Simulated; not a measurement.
# B8Hg2Sn2Ag4, r2SCAN: a self-consistent calculation at fixed positions

Program: an electronic-structure code (development build), plane waves with its own PAW datasets. The cell is disordered. It was generated, and needn't be a real material.

## Input

Lengths are in Å, energies in eV and positions fractional. Keys for the starting density, mixing and convergence are left out.

```yaml
crystal:
  lattice:
    - [6.30706, 0.165769, 0.115321]
    - [0.500654, 5.903904, 1.235354]
    - [-0.661761, -0.21741, 7.217343]
  atoms:
    - { symbol: B, position: [0.162699, 0.700081, 0.769588] }
    - { symbol: B, position: [0.958796, 0.435136, 0.794178] }
    - { symbol: Hg, position: [0.329914, 0.479827, 0.464367] }
    - { symbol: Hg, position: [0.681772, 0.197157, 0.158775] }
    - { symbol: B, position: [0.683402, 0.808674, 0.981512] }
    - { symbol: B, position: [0.587395, 0.097858, 0.77777] }
    - { symbol: B, position: [0.264254, 0.252427, 0.769204] }
    - { symbol: B, position: [0.48234, 0.667897, 0.184504] }
    - { symbol: Sn, position: [0.00068, 0.021375, 0.943595] }
    - { symbol: Sn, position: [0.77298, 0.298631, 0.52175] }
    - { symbol: Ag, position: [0.920885, 0.672064, 0.278855] }
    - { symbol: Ag, position: [0.553805, 0.512702, 0.813125] }
    - { symbol: Ag, position: [0.583338, 0.88046, 0.486683] }
    - { symbol: Ag, position: [0.228333, 0.39444, 0.086052] }
    - { symbol: B, position: [0.201377, 0.938556, 0.321208] }
    - { symbol: B, position: [0.394592, 0.006633, 0.027026] }
kpoints:
  mp_grid: { grid: [3, 3, 3], shift: [0.0, 0.5, 0.5] }
magnetization:
  spin_polarized: false
scf:
  occupations: { method: fermi_dirac }
  lower_state_search: "off"
hamiltonian:
  pseudopotentials: { kind: paw }
  xc: r2scan
basis:
  ecutwfc: 500
```

## Result

- Free energy: -71379.3769 eV per cell, -4461.2111 eV per atom (its zero depends on the PAW datasets)
- Energy extrapolated to zero smearing: -71379.2739 eV per cell
- Valence electrons: 168
- k-points at the start of the run: 14
- Spin: not polarised

Electrons near each atom are the smooth valence density's integral over a sphere (radii in Å: B 1.15, Hg 1.40, Sn 1.40, Ag 1.40). The spheres may overlap, only waves up to 11 Å⁻¹ are summed, and the values aren't ionic charges.

| Atom | Electrons |
|---|---|
| B 1 | 2.16 |
| B 2 | 2.38 |
| Hg 3 | 18.66 |
| Hg 4 | 18.68 |
| B 5 | 2.42 |
| B 6 | 2.41 |
| B 7 | 2.39 |
| B 8 | 2.28 |
| Sn 9 | 12.25 |
| Sn 10 | 12.23 |
| Ag 11 | 18.03 |
| Ag 12 | 18.10 |
| Ag 13 | 17.96 |
| Ag 14 | 18.04 |
| B 15 | 2.09 |
| B 16 | 2.42 |

Long-wave Fourier components of the smooth valence density, as its integral over the cell times exp(-iG·r), in electrons:

| h k l | d, Å | Re | Im |
|---|---|---|---|
| 0 0 1 | 7.118 | -0.58 | -19.5 |
| 1 0 0 | 6.243 | -19.0 | 13.3 |
| 0 1 0 | 5.920 | -25.9 | -11.5 |
| 0 1 1 | 5.006 | 7.71 | -18.4 |
| 1 0 -1 | 4.930 | 14.0 | 5.31 |
| 1 1 0 | 4.596 | 7.96 | 27.4 |
| 1 0 1 | 4.488 | 19.0 | -21.3 |
| 0 1 -1 | 4.202 | 4.40 | -15.1 |
| 1 -1 0 | 4.048 | 8.35 | 18.5 |
| 1 1 1 | 3.985 | 36.4 | 23.2 |
| 1 -1 -1 | 3.830 | 19.6 | -28.4 |
| 1 1 -1 | 3.748 | -16.4 | -18.0 |
| 0 0 2 | 3.559 | 15.2 | 3.81 |
| 0 1 2 | 3.320 | -13.1 | -13.9 |

This state isn't known to be the ground state.
